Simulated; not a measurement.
# Ni2B6Yb2, PBE: a self-consistent calculation at fixed positions

Program: an electronic-structure code (development build), plane waves with its own PAW datasets. The cell is a crystal's, with a point defect. It was generated, and needn't be a real material.

## Input

Lengths are in Å, energies in eV and positions fractional. Keys for the starting density, mixing and convergence are left out.

```yaml
crystal:
  lattice:
    - [3.780297, 4.557288, -0.065734]
    - [3.618615, -4.413966, 0.015805]
    - [0.022539, 0.032629, -3.444699]
  atoms:
    - { symbol: Ni, position: [0.251361, 0.22201, 0.037477] }
    - { symbol: B, position: [0.371392, 0.084503, 0.485456] }
    - { symbol: B, position: [0.588641, 0.920142, 0.528383] }
    - { symbol: B, position: [0.102529, 0.403893, 0.468605] }
    - { symbol: B, position: [0.94836, 0.631458, 0.466854] }
    - { symbol: B, position: [0.368155, 0.382773, 0.505666] }
    - { symbol: B, position: [0.64755, 0.621175, 0.512535] }
    - { symbol: Yb, position: [0.287809, 0.722968, 0.023134] }
    - { symbol: Yb, position: [0.746638, 0.274616, 0.996469] }
    - { symbol: Ni, position: [0.011312, 0.984134, 0.49592] }
kpoints:
  mp_grid: { grid: [3, 3, 5], shift: [0.0, 0.5, 0.0] }
magnetization:
  spin_polarized: false
scf:
  occupations: { method: fermi_dirac }
  lower_state_search: "off"
hamiltonian:
  pseudopotentials: { kind: paw }
  xc: pbe
basis:
  ecutwfc: 420
```

## Result

- Free energy: -40206.3338 eV per cell, -4020.6334 eV per atom (its zero depends on the PAW datasets)
- Energy extrapolated to zero smearing: -40206.1814 eV per cell
- Valence electrons: 102
- k-points at the start of the run: 23
- Spin: not polarised

Electrons near each atom are the smooth valence density's integral over a sphere (radii in Å: Ni 1.38, B 1.15, Yb 1.40). The spheres may overlap, only waves up to 11 Å⁻¹ are summed, and the values aren't ionic charges.

| Atom | Electrons |
|---|---|
| Ni 1 | 18.49 |
| B 2 | 3.33 |
| B 3 | 2.90 |
| B 4 | 3.28 |
| B 5 | 3.08 |
| B 6 | 3.48 |
| B 7 | 2.86 |
| Yb 8 | 22.26 |
| Yb 9 | 22.12 |
| Ni 10 | 17.89 |

Long-wave Fourier components of the smooth valence density, as its integral over the cell times exp(-iG·r), in electrons:

| h k l | d, Å | Re | Im |
|---|---|---|---|
| 1 0 0 | 5.812 | 8.32 | -18.2 |
| 0 1 0 | 5.603 | 9.49 | -14.2 |
| 1 -1 0 | 4.483 | -5.59 | -1.48 |
| 1 1 0 | 3.697 | 29.4 | -5.09 |
| 0 0 1 | 3.444 | 24.8 | -6.33 |
| 1 0 1 | 2.992 | -22.6 | -11.5 |
| 0 1 -1 | 2.936 | -14.1 | -14.4 |
| 1 0 -1 | 2.935 | -9.98 | -10.4 |
| 0 1 1 | 2.932 | -15.2 | -14.7 |
| 2 0 0 | 2.906 | -29.1 | 4.79 |
| 2 -1 0 | 2.807 | 21.0 | -19.0 |
| 0 2 0 | 2.802 | -27.4 | -2.36 |
| 1 -1 1 | 2.755 | -30.3 | 2.09 |
| 1 -2 0 | 2.736 | 28.1 | 6.89 |

This state isn't known to be the ground state.
